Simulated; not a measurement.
# GdPdAl3, a composed functional: a self-consistent calculation at fixed positions

Program: an electronic-structure code (development build), plane waves with its own PAW datasets. The cell is a crystal's, with a point defect. It was generated, and needn't be a real material.

## Input

Lengths are in Å, energies in eV and positions fractional. Keys for the starting density, mixing and convergence are left out.

```yaml
crystal:
  lattice:
    - [5.312006, -0.030717, 0.074896]
    - [-2.682605, 4.626861, 0.104134]
    - [0.058253, 0.127155, 4.102645]
  atoms:
    - { symbol: Gd, position: [0.984989, 0.952517, 0.006608], spin: 7.0 }
    - { symbol: Pd, position: [0.594229, 0.2818, 0.987118], spin: 1.0 }
    - { symbol: Al, position: [0.483993, 0.983744, 0.499278] }
    - { symbol: Al, position: [0.484745, 0.554383, 0.49634] }
    - { symbol: Al, position: [0.981783, 0.487632, 0.349548] }
kpoints:
  mp_grid: { grid: [2, 2, 3], shift: [0, 0, 0] }
magnetization:
  spin_polarized: true
scf:
  occupations: { method: fermi_dirac }
hamiltonian:
  pseudopotentials: { kind: paw }
  xc:
    exchange: pbe
    correlation: pbe
    exx: { coeff: 0.284, omega: 0.263 }
basis:
  ecutwfc: 420
```

## Result

The hybrid ran on the mesh above. Its free energy and density were then corrected to a 4×4×5 mesh, by adding the change that a PBE run showed between the two meshes.

- Free energy: -17926.5277 eV per cell, -3585.3055 eV per atom (its zero depends on the PAW datasets)
- Valence electrons: 45
- k-points at the start of the run: 8
- Spin: collinear
- Total spin moment of the cell: about 7.3 μB

Electrons near each atom are the smooth valence density's integral over a sphere (radii in Å: Gd 1.40, Pd 1.40, Al 1.40). The spheres may overlap, only waves up to 11 Å⁻¹ are summed, and the values aren't ionic charges. The spin moments are the program's own, from other spheres that don't overlap.

| Atom | Electrons | Spin moment, μB |
|---|---|---|
| Gd 1 | 15.67 | 7.04 |
| Pd 2 | 17.63 | -0.02 |
| Al 3 | 2.39 | -0.01 |
| Al 4 | 2.21 | -0.01 |
| Al 5 | 2.25 | -0.01 |

Long-wave Fourier components of the smooth valence density, as its integral over the cell times exp(-iG·r), in electrons:

| h k l | d, Å | Re | Im |
|---|---|---|---|
| 1 -1 0 | 4.626 | 6.07 | -15.9 |
| 0 1 0 | 4.605 | 8.74 | -9.92 |
| 1 0 0 | 4.575 | -0.24 | 9.43 |
| 0 0 1 | 4.096 | 23.8 | -0.49 |
| 0 1 1 | 3.159 | 9.30 | -9.10 |
| 1 0 1 | 3.139 | 1.13 | 6.07 |
| 1 -1 -1 | 3.076 | 5.39 | -13.0 |
| 1 -1 1 | 3.057 | 6.86 | -13.7 |
| 1 0 -1 | 2.970 | 1.64 | 9.06 |
| 0 1 -1 | 2.970 | 6.62 | -8.39 |
| 1 -2 0 | 2.673 | 18.3 | -6.63 |
| 2 -1 0 | 2.655 | 17.7 | 4.61 |
| 1 1 0 | 2.643 | 15.6 | 10.7 |
| 2 -2 0 | 2.313 | 0.79 | 3.17 |

This state isn't known to be the ground state.
